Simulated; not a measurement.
# Se2Ge2Hf2SiLiO, PBE: a self-consistent calculation at fixed positions

Program: an electronic-structure code (development build), plane waves with its own PAW datasets. The cell is a stack of two films. It was generated, and needn't be a real material.

## Input

Lengths are in Å, energies in eV and positions fractional. Keys for the starting density, mixing and convergence are left out.

```yaml
crystal:
  lattice:
    - [3.723158, 0.079371, -0.080262]
    - [0.079371, 3.918757, 0.016575]
    - [-0.238762, 0.049308, 11.005472]
  atoms:
    - { symbol: Se, position: [0.464924, 0.78942, 0.328939] }
    - { symbol: Se, position: [0.984563, 0.333473, 0.178823] }
    - { symbol: Ge, position: [0.510143, 0.282798, 0.576564] }
    - { symbol: Ge, position: [0.01806, 0.791553, 0.583561] }
    - { symbol: Hf, position: [0.525959, 0.851436, 0.081228] }
    - { symbol: Hf, position: [0.043969, 0.32716, 0.397763] }
    - { symbol: Si, position: [0.847659, 0.831089, 0.752809] }
    - { symbol: Li, position: [0.253501, 0.291922, 0.759173] }
    - { symbol: O, position: [0.203536, 0.849077, 0.893073] }
kpoints:
  mp_grid: { grid: [5, 5, 2], shift: [0.5, 0.0, 0.0] }
magnetization:
  spin_polarized: false
scf:
  occupations: { method: fermi_dirac }
  lower_state_search: "off"
hamiltonian:
  pseudopotentials: { kind: paw }
  xc: pbe
basis:
  ecutwfc: 420
```

## Result

- Free energy: -52378.7138 eV per cell, -5819.8571 eV per atom (its zero depends on the PAW datasets)
- Energy extrapolated to zero smearing: -52378.6425 eV per cell
- Valence electrons: 125
- k-points at the start of the run: 26
- Spin: not polarised

Electrons near each atom are the smooth valence density's integral over a sphere (radii in Å: Se 1.40, Ge 1.40, Hf 1.40, Si 1.40, Li 1.40, O 0.95). The spheres may overlap, only waves up to 11 Å⁻¹ are summed, and the values aren't ionic charges.

| Atom | Electrons |
|---|---|
| Se 1 | 15.27 |
| Se 2 | 15.32 |
| Ge 3 | 13.20 |
| Ge 4 | 13.51 |
| Hf 5 | 23.71 |
| Hf 6 | 24.26 |
| Si 7 | 3.71 |
| Li 8 | 3.00 |
| O 9 | 5.52 |

Long-wave Fourier components of the smooth valence density, as its integral over the cell times exp(-iG·r), in electrons:

| h k l | d, Å | Re | Im |
|---|---|---|---|
| 0 0 1 | 10.997 | -17.8 | -31.6 |
| 0 0 2 | 5.499 | 10.8 | -11.7 |
| 0 1 0 | 3.916 | 3.18 | 3.08 |
| 1 0 0 | 3.718 | 2.16 | -9.71 |
| 0 1 1 | 3.701 | 11.0 | 25.9 |
| 0 1 -1 | 3.677 | 19.3 | 15.5 |
| 0 0 3 | 3.666 | 3.80 | -11.7 |
| 1 0 -1 | 3.570 | -20.1 | 5.60 |
| 1 0 1 | 3.477 | -17.8 | 4.98 |
| 0 1 2 | 3.205 | 13.6 | -4.62 |
| 0 1 -2 | 3.175 | -1.90 | 12.4 |
| 1 0 -2 | 3.144 | -20.4 | -14.1 |
| 1 0 2 | 3.020 | 7.78 | 14.5 |
| 1 1 0 | 2.755 | -19.9 | -25.6 |

This state isn't known to be the ground state.
